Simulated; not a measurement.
# Ca5In4, a composed functional: a self-consistent calculation at fixed positions

Program: an electronic-structure code (development build), plane waves with its own PAW datasets. The system is an isolated atom, molecule or cluster in a periodic box.

## Input

Lengths are in Å, energies in eV and positions fractional. Keys for the starting density, mixing and convergence are left out.

```yaml
crystal:
  lattice:
    - [14.883059, 0.0, 0.0]
    - [0.0, 14.560908, 0.0]
    - [0.0, 0.0, 16.128727]
  atoms:
    - { symbol: Ca, position: [0.496959747, 0.513934547, 0.544937501] }
    - { symbol: In, position: [0.406648169, 0.401837635, 0.405172496] }
    - { symbol: In, position: [0.393090326, 0.543485721, 0.720118701] }
    - { symbol: In, position: [0.69669346, 0.462488128, 0.594239214] }
    - { symbol: Ca, position: [0.30330654, 0.379545912, 0.600540302] }
    - { symbol: In, position: [0.491950066, 0.689983002, 0.443921814] }
    - { symbol: Ca, position: [0.693721821, 0.655085386, 0.486414963] }
    - { symbol: Ca, position: [0.399559027, 0.633663876, 0.279881299] }
    - { symbol: Ca, position: [0.607791847, 0.310016998, 0.472393195] }
kpoints:
  mp_grid: { grid: [1, 1, 1], shift: [0.0, 0.0, 0.0] }
magnetization:
  spin_polarized: false
scf:
  occupations: { method: fermi_dirac }
  lower_state_search: "off"
hamiltonian:
  pseudopotentials: { kind: paw }
  xc: { exchange: rpbe, correlation: lda }
basis:
  ecutwfc: 420
```

## Result

- Free energy: -31856.9268 eV per cell, -3539.6585 eV per atom (its zero depends on the PAW datasets)
- Energy extrapolated to zero smearing: -31856.6597 eV per cell
- Valence electrons: 102
- k-points at the start of the run: 1
- Spin: not polarised

Electrons near each atom are the smooth valence density's integral over a sphere (radii in Å: Ca 1.40, In 1.40). The spheres may overlap, only waves up to 11 Å⁻¹ are summed, and the values aren't ionic charges.

| Atom | Electrons |
|---|---|
| Ca 1 | 8.46 |
| In 2 | 11.36 |
| In 3 | 11.31 |
| In 4 | 11.37 |
| Ca 5 | 8.32 |
| In 6 | 11.43 |
| Ca 7 | 8.35 |
| Ca 8 | 8.29 |
| Ca 9 | 8.33 |

Long-wave Fourier components of the smooth valence density, as its integral over the cell times exp(-iG·r), in electrons:

| h k l | d, Å | Re | Im |
|---|---|---|---|
| 0 0 1 | 16.129 | -73.5 | 4.59 |
| 1 0 0 | 14.883 | -68.8 | -3.48 |
| 0 1 0 | 14.561 | -71.5 | 5.36 |
| 1 0 1 | 10.938 | 47.2 | -5.29 |
| 1 0 -1 | 10.938 | 50.3 | -10.8 |
| 0 1 1 | 10.808 | 56.9 | -10.0 |
| 0 1 -1 | 10.808 | 41.5 | 11.5 |
| 1 1 0 | 10.408 | 45.0 | -2.64 |
| 1 -1 0 | 10.408 | 49.4 | 12.4 |
| 1 1 1 | 8.745 | -28.6 | 7.47 |
| 1 1 -1 | 8.745 | -23.2 | 4.52 |
| 1 -1 1 | 8.745 | -32.0 | 7.68 |
| 1 -1 -1 | 8.745 | -42.6 | -3.03 |
| 0 0 2 | 8.064 | 26.0 | -1.85 |

This state isn't known to be the ground state.
